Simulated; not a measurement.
# BBi2O4IS, r2SCAN: a self-consistent calculation at fixed positions

Program: an electronic-structure code (development build), plane waves with its own PAW datasets. The cell is a crystal's, with a point defect. It was generated, and needn't be a real material.

## Input

Lengths are in Å, energies in eV and positions fractional. Keys for the starting density, mixing and convergence are left out.

```yaml
crystal:
  lattice:
    - [3.896217, -0.00391, 0.057837]
    - [-0.00391, 4.002774, 0.041059]
    - [0.141112, 0.100176, 9.585888]
  atoms:
    - { symbol: B, position: [0.993583, 0.000327, 0.995472] }
    - { symbol: Bi, position: [0.482607, 0.536657, 0.747018] }
    - { symbol: Bi, position: [0.476194, 0.496141, 0.246147] }
    - { symbol: O, position: [0.54976, 0.984045, 0.844211] }
    - { symbol: O, position: [0.017314, 0.497628, 0.879744] }
    - { symbol: O, position: [0.470847, 0.995206, 0.152313] }
    - { symbol: O, position: [0.020432, 0.517453, 0.135613] }
    - { symbol: I, position: [0.016772, 0.988727, 0.502809] }
    - { symbol: S, position: [0.772299, 0.57616, 0.012532] }
kpoints:
  mp_grid: { grid: [5, 5, 2], shift: [0.0, 0.0, 0.5] }
magnetization:
  spin_polarized: false
scf:
  occupations: { method: fermi_dirac }
  lower_state_search: "off"
hamiltonian:
  pseudopotentials: { kind: paw }
  xc: r2scan
basis:
  ecutwfc: 500
```

## Result

- Free energy: -35675.5960 eV per cell, -3963.9551 eV per atom (its zero depends on the PAW datasets)
- Energy extrapolated to zero smearing: -35675.5468 eV per cell
- Valence electrons: 80
- k-points at the start of the run: 25
- Spin: not polarised

Electrons near each atom are the smooth valence density's integral over a sphere (radii in Å: B 1.15, Bi 1.40, O 0.95, I 1.40, S 1.32). The spheres may overlap, only waves up to 11 Å⁻¹ are summed, and the values aren't ionic charges.

| Atom | Electrons |
|---|---|
| B 1 | 2.34 |
| Bi 2 | 12.74 |
| Bi 3 | 12.86 |
| O 4 | 5.65 |
| O 5 | 5.88 |
| O 6 | 5.64 |
| O 7 | 5.99 |
| I 8 | 15.12 |
| S 9 | 7.17 |

Long-wave Fourier components of the smooth valence density, as its integral over the cell times exp(-iG·r), in electrons:

| h k l | d, Å | Re | Im |
|---|---|---|---|
| 0 0 1 | 9.581 | 6.95 | -0.40 |
| 0 0 2 | 4.791 | -6.64 | -2.05 |
| 0 1 0 | 4.002 | -8.24 | 5.62 |
| 1 0 0 | 3.895 | -5.10 | -0.85 |
| 0 1 1 | 3.720 | -16.3 | 2.35 |
| 0 1 -1 | 3.666 | -12.0 | 0.14 |
| 1 0 1 | 3.646 | -10.7 | 3.96 |
| 1 0 -1 | 3.571 | -6.13 | 3.98 |
| 0 0 3 | 3.194 | -22.6 | 0.68 |
| 0 1 2 | 3.103 | 22.9 | 0.59 |
| 1 0 2 | 3.067 | 28.6 | 3.88 |
| 0 1 -2 | 3.041 | 21.4 | -0.60 |
| 1 0 -2 | 2.979 | 31.5 | 2.61 |
| 1 -1 0 | 2.795 | 8.72 | 1.34 |

This state isn't known to be the ground state.
